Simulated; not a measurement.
# Ga4Sc2, PBE: a self-consistent calculation at fixed positions

Program: an electronic-structure code (development build), plane waves with its own PAW datasets. The cell is strained, with displaced atoms. It was generated, and needn't be a real material.

## Input

Lengths are in Å, energies in eV and positions fractional. Keys for the starting density, mixing and convergence are left out.

```yaml
crystal:
  lattice:
    - [-2.09972, 3.380734, 3.992046]
    - [4.208449, -0.030658, 0.030335]
    - [2.050742, 3.341343, -3.984747]
  atoms:
    - { symbol: Ga, position: [0.203194, 0.171755, 0.874874] }
    - { symbol: Ga, position: [0.611724, 0.174735, 0.289559] }
    - { symbol: Ga, position: [0.795227, 0.845804, 0.118853] }
    - { symbol: Ga, position: [0.374496, 0.843249, 0.706452] }
    - { symbol: Sc, position: [0.796695, 0.557476, 0.695039] }
    - { symbol: Sc, position: [0.185553, 0.44368, 0.300746] }
kpoints:
  mp_grid: { grid: [4, 5, 4], shift: [0.5, 0.0, 0.0] }
magnetization:
  spin_polarized: false
scf:
  occupations: { method: fermi_dirac }
  lower_state_search: "off"
hamiltonian:
  pseudopotentials: { kind: paw }
  xc: pbe
basis:
  ecutwfc: 420
```

## Result

- Free energy: -19407.0493 eV per cell, -3234.5082 eV per atom (its zero depends on the PAW datasets)
- Energy extrapolated to zero smearing: -19406.9941 eV per cell
- Valence electrons: 74
- k-points at the start of the run: 40
- Spin: not polarised

Electrons near each atom are the smooth valence density's integral over a sphere (radii in Å: Ga 1.40, Sc 1.40). The spheres may overlap, only waves up to 11 Å⁻¹ are summed, and the values aren't ionic charges.

| Atom | Electrons |
|---|---|
| Ga 1 | 12.18 |
| Ga 2 | 12.17 |
| Ga 3 | 12.17 |
| Ga 4 | 12.18 |
| Sc 5 | 9.46 |
| Sc 6 | 9.46 |

Long-wave Fourier components of the smooth valence density, as its integral over the cell times exp(-iG·r), in electrons:

| h k l | d, Å | Re | Im |
|---|---|---|---|
| 1 0 0 | 5.154 | -4.07 | -0.34 |
| 0 0 1 | 5.142 | 4.63 | 0.17 |
| 1 0 -1 | 4.003 | -7.22 | 0.36 |
| 0 1 0 | 3.747 | 6.82 | -1.12 |
| 1 -1 -1 | 3.703 | 7.14 | 0.71 |
| 1 -1 0 | 3.590 | 0.40 | -0.73 |
| 0 1 1 | 3.543 | -0.31 | 0.16 |
| 1 0 1 | 3.361 | 19.3 | 0.37 |
| 0 1 -1 | 2.688 | 15.5 | -0.68 |
| 1 1 0 | 2.671 | -15.1 | 0.14 |
| 2 -1 -1 | 2.658 | -15.2 | -0.82 |
| 1 -1 -2 | 2.636 | 14.6 | 1.01 |
| 2 0 0 | 2.577 | -20.9 | -0.95 |
| 0 0 2 | 2.571 | -22.3 | -0.56 |

This state isn't known to be the ground state.
